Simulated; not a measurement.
# Lu2Cr2O8, LDA: a self-consistent calculation at fixed positions

Program: an electronic-structure code (development build), plane waves with its own PAW datasets. The cell matches entry 1008142 of the Crystallography Open Database, at 1.012 times its volume per atom.

## Input

Lengths are in Å, energies in eV and positions fractional. Keys for the starting density, mixing and convergence are left out.

```yaml
crystal:
  lattice:
    - [-3.527901, 3.527901, 3.112707]
    - [3.527901, -3.527901, 3.112707]
    - [3.527901, 3.527901, -3.112707]
  atoms:
    - { symbol: Lu, position: [0.0, 0.0, 0.0] }
    - { symbol: Lu, position: [0.75, 0.25, 0.5] }
    - { symbol: Cr, position: [0.5, 0.5, 0.0] }
    - { symbol: Cr, position: [0.25, 0.75, 0.5] }
    - { symbol: O, position: [0.514, 0.332, 0.182] }
    - { symbol: O, position: [0.082, 0.4, 0.318] }
    - { symbol: O, position: [0.15, 0.332, 0.818] }
    - { symbol: O, position: [0.082, 0.764, 0.682] }
    - { symbol: O, position: [0.236, 0.918, 0.318] }
    - { symbol: O, position: [0.668, 0.486, 0.818] }
    - { symbol: O, position: [0.6, 0.918, 0.682] }
    - { symbol: O, position: [0.668, 0.85, 0.182] }
kpoints:
  mp_grid: { grid: [4, 4, 4], shift: [0.0, 0.0, 0.0] }
magnetization:
  spin_polarized: false
scf:
  occupations: { method: fermi_dirac, width: 0.0232 }
  lower_state_search: "off"
hamiltonian:
  pseudopotentials: { kind: paw }
  xc: lda
basis:
  ecutwfc: 420
```

## Result

- Free energy: -40084.6874 eV per cell, -3340.3906 eV per atom (its zero depends on the PAW datasets)
- Energy extrapolated to zero smearing: -40084.6771 eV per cell
- Valence electrons: 126
- k-points at the start of the run: 13
- Spin: not polarised

Electrons near each atom are the smooth valence density's integral over a sphere (radii in Å: Lu 1.40, Cr 1.40, O 0.95). The spheres may overlap, only waves up to 11 Å⁻¹ are summed, and the values aren't ionic charges.

| Atom | Electrons |
|---|---|
| Lu 1 | 22.90 |
| Lu 2 | 22.90 |
| Cr 3 | 16.79 |
| Cr 4 | 16.79 |
| O 5 | 5.73 |
| O 6 | 5.73 |
| O 7 | 5.73 |
| O 8 | 5.73 |
| O 9 | 5.73 |
| O 10 | 5.73 |
| O 11 | 5.73 |
| O 12 | 5.73 |

Long-wave Fourier components of the smooth valence density, as its integral over the cell times exp(-iG·r), in electrons:

| h k l | d, Å | Re | Im |
|---|---|---|---|
| 0 1 0 | 4.668 | 7.33 | -7.33 |
| 0 1 -1 | 4.668 | 7.33 | 7.33 |
| 1 0 0 | 4.668 | 7.33 | 7.33 |
| 1 0 -1 | 4.668 | 7.33 | -7.33 |
| 1 -1 1 | 3.528 | 64.1 | 0.00 |
| 1 -1 -1 | 3.528 | 64.1 | 0.00 |
| 0 1 1 | 2.814 | 0.78 | 0.78 |
| 0 1 -2 | 2.814 | 0.78 | -0.78 |
| 1 0 1 | 2.814 | 0.78 | -0.78 |
| 1 0 -2 | 2.814 | 0.78 | 0.78 |
| 1 -2 0 | 2.814 | 0.78 | -0.78 |
| 1 -2 1 | 2.814 | 0.78 | 0.78 |
| 2 -1 0 | 2.814 | 0.78 | -0.78 |
| 2 -1 -1 | 2.814 | 0.78 | 0.78 |

This state isn't known to be the ground state.
